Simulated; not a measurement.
# Zn2CuBr2O8, r2SCAN: a self-consistent calculation at fixed positions

Program: an electronic-structure code (development build), plane waves with its own PAW datasets. The cell is a known structure type with other elements put in, at an estimated volume. It was generated, and needn't be a real material.

## Input

Lengths are in Å, energies in eV and positions fractional. Keys for the starting density, mixing and convergence are left out.

```yaml
crystal:
  lattice:
    - [5.33677145, 0.0, 0.0]
    - [0.49368802, 7.06001353, 0.0]
    - [-2.12655152, -1.84759253, 4.78997772]
  atoms:
    - { symbol: Zn, position: [0.2285, 0.1858, 0.7347] }
    - { symbol: Zn, position: [0.7715, 0.8142, 0.2653] }
    - { symbol: Cu, position: [0.5, 0.5, 0.5] }
    - { symbol: Br, position: [0.8652, 0.275, 0.1384] }
    - { symbol: Br, position: [0.1348, 0.725, 0.8616] }
    - { symbol: O, position: [0.1774, 0.3353, 0.1255] }
    - { symbol: O, position: [0.8226, 0.6647, 0.8745] }
    - { symbol: O, position: [0.9097, 0.1217, 0.3352] }
    - { symbol: O, position: [0.0903, 0.8783, 0.6648] }
    - { symbol: O, position: [0.6455, 0.1573, 0.8019] }
    - { symbol: O, position: [0.3545, 0.8427, 0.1981] }
    - { symbol: O, position: [0.728, 0.5055, 0.292] }
    - { symbol: O, position: [0.272, 0.4945, 0.708] }
kpoints:
  mp_grid: { grid: [4, 3, 4], shift: [0.0, 0.0, 0.5] }
magnetization:
  spin_polarized: false
scf:
  occupations: { method: fermi_dirac }
  lower_state_search: "off"
hamiltonian:
  pseudopotentials: { kind: paw }
  xc: r2scan
basis:
  ecutwfc: 500
```

## Result

- Free energy: -23395.7887 eV per cell, -1799.6761 eV per atom (its zero depends on the PAW datasets)
- Energy extrapolated to zero smearing: -23395.7390 eV per cell
- Valence electrons: 105
- k-points at the start of the run: 24
- Spin: not polarised

Electrons near each atom are the smooth valence density's integral over a sphere (radii in Å: Zn 1.40, Cu 1.40, Br 1.40, O 0.95). The spheres may overlap, only waves up to 11 Å⁻¹ are summed, and the values aren't ionic charges.

| Atom | Electrons |
|---|---|
| Zn 1 | 11.05 |
| Zn 2 | 11.05 |
| Cu 3 | 18.57 |
| Br 4 | 7.92 |
| Br 5 | 7.92 |
| O 6 | 5.69 |
| O 7 | 5.69 |
| O 8 | 5.73 |
| O 9 | 5.73 |
| O 10 | 5.71 |
| O 11 | 5.71 |
| O 12 | 5.70 |
| O 13 | 5.70 |

Long-wave Fourier components of the smooth valence density, as its integral over the cell times exp(-iG·r), in electrons:

| h k l | d, Å | Re | Im |
|---|---|---|---|
| 0 1 0 | 6.587 | -13.7 | 0.00 |
| 1 0 0 | 4.915 | -2.34 | 0.00 |
| 0 0 1 | 4.790 | -10.3 | 0.00 |
| 0 1 -1 | 4.777 | 4.40 | 0.00 |
| 1 0 -1 | 4.371 | -7.49 | 0.00 |
| 1 1 -1 | 4.174 | -7.92 | 0.00 |
| 1 -1 0 | 4.096 | 27.7 | 0.00 |
| 1 1 0 | 3.800 | 8.49 | 0.00 |
| 0 1 1 | 3.344 | 19.1 | 0.00 |
| 0 2 -1 | 3.330 | -43.8 | 0.00 |
| 0 2 0 | 3.293 | -0.79 | 0.00 |
| 1 -1 -1 | 3.272 | -32.6 | 0.00 |
| 1 2 -1 | 3.035 | 23.4 | 0.00 |
| 1 -1 1 | 2.975 | -8.18 | 0.00 |

This state isn't known to be the ground state.
